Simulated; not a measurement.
# GaHGeCa, a composed functional: a self-consistent calculation at fixed positions

Program: an electronic-structure code (development build), plane waves with its own PAW datasets. The cell is strained, with displaced atoms. It was generated, and needn't be a real material.

## Input

Lengths are in Å, energies in eV and positions fractional. Keys for the starting density, mixing and convergence are left out.

```yaml
crystal:
  lattice:
    - [2.103252, 3.629821, -0.025679]
    - [-2.086144, 3.619944, -0.030868]
    - [0.005999, -0.037749, 4.917432]
  atoms:
    - { symbol: Ga, position: [0.690141, 0.671897, 0.56027] }
    - { symbol: H, position: [0.68008, 0.681082, 0.928039] }
    - { symbol: Ge, position: [0.328523, 0.34306, 0.399587] }
    - { symbol: Ca, position: [0.019253, 0.992734, 0.998769] }
kpoints:
  mp_grid: { grid: [5, 5, 4], shift: [0.0, 0.0, 0.0] }
magnetization:
  spin_polarized: false
scf:
  occupations: { method: tetrahedron }
  lower_state_search: "off"
hamiltonian:
  pseudopotentials: { kind: paw }
  xc: { exchange: pbe, correlation: lyp }
basis:
  ecutwfc: 420
```

## Result

- Free energy: -9913.5151 eV per cell, -2478.3788 eV per atom (its zero depends on the PAW datasets)
- Valence electrons: 38
- k-points at the start of the run: 51
- Spin: not polarised

Electrons near each atom are the smooth valence density's integral over a sphere (radii in Å: Ga 1.40, H 0.66, Ge 1.40, Ca 1.40). The spheres may overlap, only waves up to 11 Å⁻¹ are summed, and the values aren't ionic charges.

| Atom | Electrons |
|---|---|
| Ga 1 | 12.20 |
| H 2 | 0.68 |
| Ge 3 | 13.09 |
| Ca 4 | 8.42 |

Long-wave Fourier components of the smooth valence density, as its integral over the cell times exp(-iG·r), in electrons:

| h k l | d, Å | Re | Im |
|---|---|---|---|
| 0 0 1 | 4.917 | -11.6 | -2.56 |
| 1 0 0 | 3.635 | -2.78 | -0.26 |
| 1 1 0 | 3.624 | -5.71 | 0.79 |
| 0 1 0 | 3.620 | -4.61 | 0.86 |
| 1 1 -1 | 2.939 | 6.34 | -1.73 |
| 1 0 -1 | 2.931 | 20.3 | -2.41 |
| 0 1 -1 | 2.929 | 21.3 | -1.56 |
| 1 0 1 | 2.915 | 3.49 | 0.34 |
| 0 1 1 | 2.901 | 5.40 | 1.39 |
| 1 1 1 | 2.896 | 21.7 | -0.96 |
| 0 0 2 | 2.458 | 13.5 | 3.09 |
| 2 1 0 | 2.097 | 18.6 | -3.19 |
| 1 -1 0 | 2.095 | 18.9 | -0.76 |
| 1 2 0 | 2.089 | 18.8 | -2.45 |

This state isn't known to be the ground state.
